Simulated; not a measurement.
# F6RbBi, BLYP: a self-consistent calculation at fixed positions

Program: an electronic-structure code (development build), plane waves with its own PAW datasets. The cell is a crystal's, with a point defect. It was generated, and needn't be a real material.

## Input

Lengths are in Å, energies in eV and positions fractional. Keys for the starting density, mixing and convergence are left out.

```yaml
crystal:
  lattice:
    - [3.915328, 2.253473, 2.674475]
    - [-3.913293, 2.258901, 2.666896]
    - [0.005718, -4.515472, 2.673299]
  atoms:
    - { symbol: F, position: [0.984959, 0.997484, 0.976466] }
    - { symbol: Rb, position: [0.490956, 0.49043, 0.506015] }
    - { symbol: F, position: [0.719364, 0.781739, 0.110125] }
    - { symbol: Bi, position: [0.101879, 0.707958, 0.782272] }
    - { symbol: F, position: [0.793356, 0.107001, 0.715215] }
    - { symbol: F, position: [0.283521, 0.200889, 0.921785] }
    - { symbol: F, position: [0.903601, 0.293725, 0.201138] }
    - { symbol: F, position: [0.211583, 0.891719, 0.281178] }
kpoints:
  mp_grid: { grid: [4, 4, 4], shift: [0.0, 0.0, 0.0] }
magnetization:
  spin_polarized: false
scf:
  occupations: { method: cold, width: 0.1499 }
  lower_state_search: "off"
hamiltonian:
  pseudopotentials: { kind: paw }
  xc: blyp
basis:
  ecutwfc: 420
```

## Result

- Free energy: -20558.4610 eV per cell, -2569.8076 eV per atom (its zero depends on the PAW datasets)
- Energy extrapolated to zero smearing: -20558.4485 eV per cell
- Valence electrons: 66
- k-points at the start of the run: 36
- Spin: not polarised

Electrons near each atom are the smooth valence density's integral over a sphere (radii in Å: F 0.96, Rb 1.40, Bi 1.40). The spheres may overlap, only waves up to 11 Å⁻¹ are summed, and the values aren't ionic charges.

| Atom | Electrons |
|---|---|
| F 1 | 6.65 |
| Rb 2 | 7.46 |
| F 3 | 6.51 |
| Bi 4 | 12.56 |
| F 5 | 6.53 |
| F 6 | 6.55 |
| F 7 | 6.52 |
| F 8 | 6.55 |

Long-wave Fourier components of the smooth valence density, as its integral over the cell times exp(-iG·r), in electrons:

| h k l | d, Å | Re | Im |
|---|---|---|---|
| 1 0 0 | 5.177 | 14.9 | -2.80 |
| 0 0 1 | 5.175 | 12.0 | 4.69 |
| 0 1 0 | 5.172 | 8.56 | 4.43 |
| 1 -1 0 | 3.914 | 4.87 | -2.18 |
| 0 1 -1 | 3.913 | 11.5 | 0.22 |
| 1 0 -1 | 3.908 | 7.52 | -3.63 |
| 1 0 1 | 3.453 | 14.3 | 3.32 |
| 1 1 0 | 3.447 | 13.2 | 3.24 |
| 0 1 1 | 3.447 | 9.80 | -0.09 |
| 1 -1 1 | 3.125 | 8.41 | -2.45 |
| 1 -1 -1 | 3.118 | 6.72 | 1.26 |
| 1 1 -1 | 3.118 | 9.80 | -3.64 |
| 1 1 1 | 2.672 | -24.5 | 2.19 |
| 2 0 0 | 2.588 | -6.06 | -0.10 |

This state isn't known to be the ground state.
